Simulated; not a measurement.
# Pb4Au4Cd2, r2SCAN0: a self-consistent calculation at fixed positions

Program: an electronic-structure code (development build), plane waves with its own PAW datasets. The cell is a known structure type with other elements put in, then strained and with its atoms displaced. It was generated, and needn't be a real material.

## Input

Lengths are in Å, energies in eV and positions fractional. Keys for the starting density, mixing and convergence are left out.

```yaml
crystal:
  lattice:
    - [4.80104, -0.005337, -0.030969]
    - [-0.005337, 4.867795, -0.11961]
    - [-0.075008, -0.289696, 11.500823]
  atoms:
    - { symbol: Pb, position: [0.982883, 0.518726, 0.823536] }
    - { symbol: Pb, position: [0.551863, 0.945166, 0.124897] }
    - { symbol: Au, position: [0.022111, 0.058255, 0.994831] }
    - { symbol: Au, position: [0.474431, 0.466432, 0.014767] }
    - { symbol: Au, position: [0.056166, 0.49332, 0.617016] }
    - { symbol: Au, position: [0.492455, 0.016537, 0.386337] }
    - { symbol: Cd, position: [0.090613, 0.502142, 0.280451] }
    - { symbol: Cd, position: [0.510334, 0.031176, 0.734832] }
    - { symbol: Pb, position: [0.030246, 0.991809, 0.510971] }
    - { symbol: Pb, position: [0.46763, 0.595896, 0.519546] }
kpoints:
  mp_grid: { grid: [2, 2, 1], shift: [0, 0, 0] }
magnetization:
  spin_polarized: false
scf:
  occupations: { method: fermi_dirac }
hamiltonian:
  pseudopotentials: { kind: paw }
  xc: r2scan0
basis:
  ecutwfc: 500
```

## Result

The hybrid ran on the mesh above. Its free energy and density were then corrected to a 4×4×2 mesh, by adding the change that an r2SCAN run showed between the two meshes.

- Free energy: -116846.5653 eV per cell, -11684.6565 eV per atom (its zero depends on the PAW datasets)
- Valence electrons: 172
- k-points at the start of the run: 4
- Spin: not polarised

Electrons near each atom are the smooth valence density's integral over a sphere (radii in Å: Pb 1.40, Au 1.40, Cd 1.40). The spheres may overlap, only waves up to 11 Å⁻¹ are summed, and the values aren't ionic charges.

| Atom | Electrons |
|---|---|
| Pb 1 | 12.08 |
| Pb 2 | 12.02 |
| Au 3 | 17.77 |
| Au 4 | 17.82 |
| Au 5 | 18.37 |
| Au 6 | 17.96 |
| Cd 7 | 18.57 |
| Cd 8 | 18.60 |
| Pb 9 | 12.20 |
| Pb 10 | 12.36 |

Long-wave Fourier components of the smooth valence density, as its integral over the cell times exp(-iG·r), in electrons:

| h k l | d, Å | Re | Im |
|---|---|---|---|
| 0 0 1 | 11.489 | -7.50 | 4.47 |
| 0 0 2 | 5.745 | 18.6 | -5.49 |
| 0 1 0 | 4.863 | 0.24 | -2.76 |
| 1 0 0 | 4.801 | -2.97 | -18.3 |
| 0 1 -1 | 4.561 | -2.05 | -7.75 |
| 1 0 -1 | 4.450 | 2.78 | 1.49 |
| 1 0 1 | 4.409 | -7.54 | 14.9 |
| 0 1 1 | 4.401 | 4.53 | -12.0 |
| 0 0 3 | 3.830 | 22.9 | -7.84 |
| 0 1 -2 | 3.806 | 3.29 | -7.56 |
| 1 0 -2 | 3.708 | -2.87 | -3.22 |
| 1 0 2 | 3.660 | -2.23 | -0.79 |
| 0 1 2 | 3.624 | 9.99 | 6.46 |
| 1 -1 0 | 3.421 | -26.7 | 18.6 |

This state isn't known to be the ground state.
